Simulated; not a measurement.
# I2C6N2H4, r2SCAN: a self-consistent calculation at fixed positions

Program: an electronic-structure code (development build), plane waves with its own PAW datasets. The cell is a slab in vacuum. It was generated, and needn't be a real material.

## Input

Lengths are in Å, energies in eV and positions fractional. Keys for the starting density, mixing and convergence are left out.

```yaml
crystal:
  lattice:
    - [7.486743, 0.0, 0.0]
    - [-3.15948, 7.38874, 0.0]
    - [0.0, 0.0, 20.5543778]
  atoms:
    - { symbol: I, position: [0.202689, 0.569414, 0.58646279] }
    - { symbol: I, position: [0.691352, 0.286267, 0.45124769] }
    - { symbol: C, position: [0.417109, 0.527104, 0.41353721] }
    - { symbol: C, position: [0.525461, 0.436429, 0.42596454] }
    - { symbol: "N", position: [0.033683, 0.816339, 0.55096862] }
    - { symbol: "N", position: [0.875663, 0.037065, 0.49501854] }
    - { symbol: C, position: [0.823263, 0.775883, 0.5399942] }
    - { symbol: C, position: [0.079837, 0.092307, 0.50172349] }
    - { symbol: H, position: [0.733456, 0.637927, 0.56288251] }
    - { symbol: H, position: [0.171936, 0.234024, 0.48320008] }
    - { symbol: C, position: [0.739176, 0.867124, 0.52748253] }
    - { symbol: C, position: [0.163166, 0.955635, 0.5212153] }
    - { symbol: H, position: [0.588328, 0.850665, 0.51273361] }
    - { symbol: H, position: [0.302591, 0.001625, 0.52696354] }
kpoints:
  mp_grid: { grid: [3, 3, 1], shift: [0.0, 0.0, 0.0] }
magnetization:
  spin_polarized: false
scf:
  occupations: { method: gaussian, width: 0.1621 }
  lower_state_search: "off"
hamiltonian:
  pseudopotentials: { kind: paw }
  xc: r2scan
efield:
  axis: 3
  dipole_correction: true
basis:
  ecutwfc: 500
```

## Result

- Free energy: -17386.6616 eV per cell, -1241.9044 eV per atom (its zero depends on the PAW datasets)
- Energy extrapolated to zero smearing: -17386.5640 eV per cell
- Valence electrons: 72
- k-points at the start of the run: 5
- Spin: not polarised

Electrons near each atom are the smooth valence density's integral over a sphere (radii in Å: I 1.40, C 1.06, N 1.02, H 0.66). The spheres may overlap, only waves up to 11 Å⁻¹ are summed, and the values aren't ionic charges.

| Atom | Electrons |
|---|---|
| I 1 | 14.93 |
| I 2 | 15.01 |
| C 3 | 3.81 |
| C 4 | 4.04 |
| N 5 | 5.23 |
| N 6 | 5.09 |
| C 7 | 4.94 |
| C 8 | 4.36 |
| H 9 | 0.81 |
| H 10 | 0.79 |
| C 11 | 4.94 |
| C 12 | 4.82 |
| H 13 | 0.81 |
| H 14 | 1.04 |

Long-wave Fourier components of the smooth valence density, as its integral over the cell times exp(-iG·r), in electrons:

| h k l | d, Å | Re | Im |
|---|---|---|---|
| 0 0 1 | 20.554 | -66.3 | 3.88 |
| 0 0 2 | 10.277 | 51.0 | -6.18 |
| 0 1 0 | 7.389 | -7.78 | -0.14 |
| 0 1 1 | 6.953 | -6.47 | -0.52 |
| 0 1 -1 | 6.953 | 16.0 | 2.04 |
| 1 0 0 | 6.884 | 5.71 | 2.25 |
| 0 0 3 | 6.851 | -31.0 | 6.13 |
| 1 0 1 | 6.527 | 4.18 | 5.12 |
| 1 0 -1 | 6.527 | -15.8 | -12.6 |
| 1 -1 0 | 6.460 | -1.95 | 1.15 |
| 1 -1 1 | 6.163 | -4.83 | -2.58 |
| 1 -1 -1 | 6.163 | 6.55 | 2.46 |
| 0 1 2 | 5.999 | 23.1 | -0.84 |
| 0 1 -2 | 5.999 | -17.1 | -3.78 |

This state isn't known to be the ground state.
